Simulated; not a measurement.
# NC3H5, B3LYP: a self-consistent calculation at fixed positions

Program: an electronic-structure code (development build), plane waves with its own PAW datasets. The system is an isolated atom, molecule or cluster in a periodic box.

## Input

Lengths are in Å, energies in eV and positions fractional. Keys for the starting density, mixing and convergence are left out.

```yaml
crystal:
  lattice:
    - [15.728951, 0.0, 0.0]
    - [0.0, 14.51298, 0.0]
    - [0.0, 0.0, 13.913212]
  atoms:
    - { symbol: "N", position: [0.464044181, 0.484395572, 0.533499636] }
    - { symbol: C, position: [0.412682357, 0.544854414, 0.557604417] }
    - { symbol: C, position: [0.531806763, 0.523240448, 0.484679596] }
    - { symbol: C, position: [0.586254551, 0.448067135, 0.444169856] }
    - { symbol: H, position: [0.409721758, 0.614329823, 0.543281217] }
    - { symbol: H, position: [0.355854864, 0.504748217, 0.597704431] }
    - { symbol: H, position: [0.548983177, 0.585706447, 0.467762026] }
    - { symbol: H, position: [0.584924221, 0.385670177, 0.453172039] }
    - { symbol: H, position: [0.644145136, 0.476239436, 0.402295569] }
kpoints:
  mp_grid: { grid: [1, 1, 1], shift: [0, 0, 0] }
magnetization:
  spin_polarized: true
scf:
  occupations: { method: gaussian, width: 0.1252 }
hamiltonian:
  pseudopotentials: { kind: paw }
  xc: b3lyp
total_charge: 1
basis:
  ecutwfc: 420
```

## Result

- Free energy: -1211.7438 eV per cell, -134.6382 eV per atom (its zero depends on the PAW datasets)
- Valence electrons: 21
- k-points at the start of the run: 1
- Spin: collinear
- Total spin moment of the cell: about -1.0 μB

Electrons near each atom are the smooth valence density's integral over a sphere (radii in Å: N 1.02, C 1.06, H 0.66). The spheres may overlap, only waves up to 11 Å⁻¹ are summed, and the values aren't ionic charges. The spin moments are the program's own, from other spheres that don't overlap.

| Atom | Electrons | Spin moment, μB |
|---|---|---|
| N 1 | 5.57 | -0.01 |
| C 2 | 4.77 | -0.04 |
| C 3 | 4.59 | -0.04 |
| C 4 | 4.29 | -0.07 |
| H 5 | 0.94 | 0.00 |
| H 6 | 0.74 | 0.00 |
| H 7 | 1.02 | 0.00 |
| H 8 | 1.12 | 0.00 |
| H 9 | 0.79 | 0.01 |

Long-wave Fourier components of the smooth valence density, as its integral over the cell times exp(-iG·r), in electrons:

| h k l | d, Å | Re | Im |
|---|---|---|---|
| 1 0 0 | 15.729 | -18.4 | -0.17 |
| 0 1 0 | 14.513 | -19.6 | 0.17 |
| 0 0 1 | 13.913 | -19.5 | 0.54 |
| 1 1 0 | 10.666 | 18.7 | 0.03 |
| 1 -1 0 | 10.666 | 15.7 | 0.42 |
| 1 0 1 | 10.421 | 19.9 | -0.37 |
| 1 0 -1 | 10.421 | 14.5 | 0.65 |
| 0 1 1 | 10.043 | 17.3 | -0.77 |
| 0 1 -1 | 10.043 | 19.2 | 0.38 |
| 1 1 1 | 8.465 | -19.2 | 0.50 |
| 1 1 -1 | 8.465 | -15.6 | -0.47 |
| 1 -1 1 | 8.465 | -18.0 | 0.18 |
| 1 -1 -1 | 8.465 | -11.5 | -0.99 |
| 2 0 0 | 7.864 | 11.9 | 0.28 |

This state isn't known to be the ground state.
